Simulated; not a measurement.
# Ir4B4Ta2, ωPBEh: a self-consistent calculation at fixed positions

Program: an electronic-structure code (development build), plane waves with its own PAW datasets. The cell is a known structure type with other elements put in, at an estimated volume. It was generated, and needn't be a real material.

## Input

Lengths are in Å, energies in eV and positions fractional. Keys for the starting density, mixing and convergence are left out.

```yaml
crystal:
  lattice:
    - [0.0, 4.297986, 2.758245]
    - [0.0, -4.297986, 2.758245]
    - [4.878139, 0.0, -2.758245]
  atoms:
    - { symbol: Ir, position: [0.74566, 0.49566, 0.99132] }
    - { symbol: Ir, position: [0.00434, 0.75434, 0.50868] }
    - { symbol: Ir, position: [0.25434, 0.50434, 0.00868] }
    - { symbol: Ir, position: [0.99566, 0.24566, 0.49132] }
    - { symbol: B, position: [0.697, 0.803, 0.25] }
    - { symbol: B, position: [0.053, 0.447, 0.25] }
    - { symbol: B, position: [0.303, 0.197, 0.75] }
    - { symbol: B, position: [0.947, 0.553, 0.75] }
    - { symbol: Ta, position: [0.375, 0.125, 0.25] }
    - { symbol: Ta, position: [0.625, 0.875, 0.75] }
kpoints:
  mp_grid: { grid: [3, 3, 2], shift: [0, 0, 0] }
magnetization:
  spin_polarized: false
scf:
  occupations: { method: cold, width: 0.1864 }
hamiltonian:
  pseudopotentials: { kind: paw }
  xc: wpbeh
basis:
  ecutwfc: 420
```

## Result

The hybrid ran on the mesh above. Its free energy and density were then corrected to a 4×4×4 mesh, by adding the change that a PBE run showed between the two meshes.

- Free energy: -68172.8003 eV per cell, -6817.2800 eV per atom (its zero depends on the PAW datasets)
- Valence electrons: 106
- k-points at the start of the run: 8
- Spin: not polarised

Electrons near each atom are the smooth valence density's integral over a sphere (radii in Å: Ir 1.40, B 1.15, Ta 1.40). The spheres may overlap, only waves up to 11 Å⁻¹ are summed, and the values aren't ionic charges.

| Atom | Electrons |
|---|---|
| Ir 1 | 17.30 |
| Ir 2 | 17.30 |
| Ir 3 | 17.30 |
| Ir 4 | 17.30 |
| B 5 | 4.08 |
| B 6 | 4.09 |
| B 7 | 4.08 |
| B 8 | 4.09 |
| Ta 9 | 10.95 |
| Ta 10 | 10.95 |

Long-wave Fourier components of the smooth valence density, as the integral over the cell of the density times exp(-iG·r), in electrons:

| h k l | d, Å | Re | Im |
|---|---|---|---|
| 0 1 0 | 4.192 | -14.8 | 0.00 |
| 0 1 -1 | 4.192 | -14.8 | 0.00 |
| 1 0 0 | 4.192 | 14.8 | 0.00 |
| 1 0 -1 | 4.192 | -14.8 | 0.00 |
| 1 -1 1 | 3.225 | -7.67 | 0.00 |
| 1 -1 -1 | 3.225 | 7.67 | 0.00 |
| 0 1 1 | 2.664 | -25.4 | 0.00 |
| 0 1 -2 | 2.664 | -25.4 | 0.00 |
| 1 0 1 | 2.664 | -25.4 | 0.00 |
| 1 0 -2 | 2.664 | 25.4 | 0.00 |
| 1 -2 0 | 2.461 | -5.94 | 0.00 |
| 1 -2 1 | 2.461 | 5.94 | 0.00 |
| 2 -1 0 | 2.461 | 5.94 | 0.00 |
| 2 -1 -1 | 2.461 | 5.94 | 0.00 |

This state isn't known to be the ground state.
